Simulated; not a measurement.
# Gd2Tl6, a composed functional: a self-consistent calculation at fixed positions

Program: an electronic-structure code (development build), plane waves with its own PAW datasets. The cell is strained, with displaced atoms. It was generated, and needn't be a real material.

## Input

Lengths are in Å, energies in eV and positions fractional. Keys for the starting density, mixing and convergence are left out.

```yaml
crystal:
  lattice:
    - [9.327767, 0.184745, 0.045015]
    - [0.092372, 4.547773, 0.008375]
    - [0.022507, 0.008375, 4.651621]
  atoms:
    - { symbol: Gd, position: [0.002776, 0.029781, 0.976506] }
    - { symbol: Gd, position: [0.490699, 0.031626, 0.98377] }
    - { symbol: Tl, position: [0.984134, 0.463155, 0.528641] }
    - { symbol: Tl, position: [0.502941, 0.527475, 0.52657] }
    - { symbol: Tl, position: [0.264548, 0.014235, 0.496654] }
    - { symbol: Tl, position: [0.761733, 0.9832, 0.494825] }
    - { symbol: Tl, position: [0.244926, 0.50609, 0.99358] }
    - { symbol: Tl, position: [0.753865, 0.491927, 0.020708] }
kpoints:
  mp_grid: { grid: [2, 4, 4], shift: [0.0, 0.0, 0.5] }
magnetization:
  spin_polarized: false
scf:
  occupations: { method: fermi_dirac }
  lower_state_search: "off"
hamiltonian:
  pseudopotentials: { kind: paw }
  xc:
    exchange: { pbe: { weight: 1.0, kappa: 0.953, mu: 0.1942 } }
    correlation: { pbe: { weight: 1.0, beta: 0.0804 } }
basis:
  ecutwfc: 420
```

## Result

- Free energy: -86965.0349 eV per cell, -10870.6294 eV per atom (its zero depends on the PAW datasets)
- Energy extrapolated to zero smearing: -86964.1661 eV per cell
- Valence electrons: 114
- k-points at the start of the run: 16
- Spin: not polarised

Electrons near each atom are the smooth valence density's integral over a sphere (radii in Å: Gd 1.40, Tl 1.40). The spheres may overlap, only waves up to 11 Å⁻¹ are summed, and the values aren't ionic charges.

| Atom | Electrons |
|---|---|
| Gd 1 | 15.93 |
| Gd 2 | 15.90 |
| Tl 3 | 11.43 |
| Tl 4 | 11.39 |
| Tl 5 | 11.39 |
| Tl 6 | 11.38 |
| Tl 7 | 11.39 |
| Tl 8 | 11.39 |

Long-wave Fourier components of the smooth valence density, as its integral over the cell times exp(-iG·r), in electrons:

| h k l | d, Å | Re | Im |
|---|---|---|---|
| 1 0 0 | 9.322 | 0.43 | 0.16 |
| 2 0 0 | 4.661 | 8.41 | 5.77 |
| 0 0 1 | 4.651 | 8.39 | 5.47 |
| 0 1 0 | 4.545 | 8.15 | -5.85 |
| 1 0 1 | 4.178 | 2.27 | -1.45 |
| 1 1 0 | 4.151 | -1.44 | -5.40 |
| 1 0 -1 | 4.146 | -0.88 | -2.83 |
| 1 -1 0 | 4.022 | 0.49 | 1.31 |
| 2 1 0 | 3.321 | 8.28 | -2.45 |
| 2 0 1 | 3.308 | 7.22 | 3.67 |
| 2 0 -1 | 3.277 | 7.53 | -9.33 |
| 0 1 1 | 3.256 | 6.97 | -3.58 |
| 0 1 -1 | 3.245 | 5.76 | -4.57 |
| 2 -1 0 | 3.191 | 6.84 | 6.95 |

This state isn't known to be the ground state.
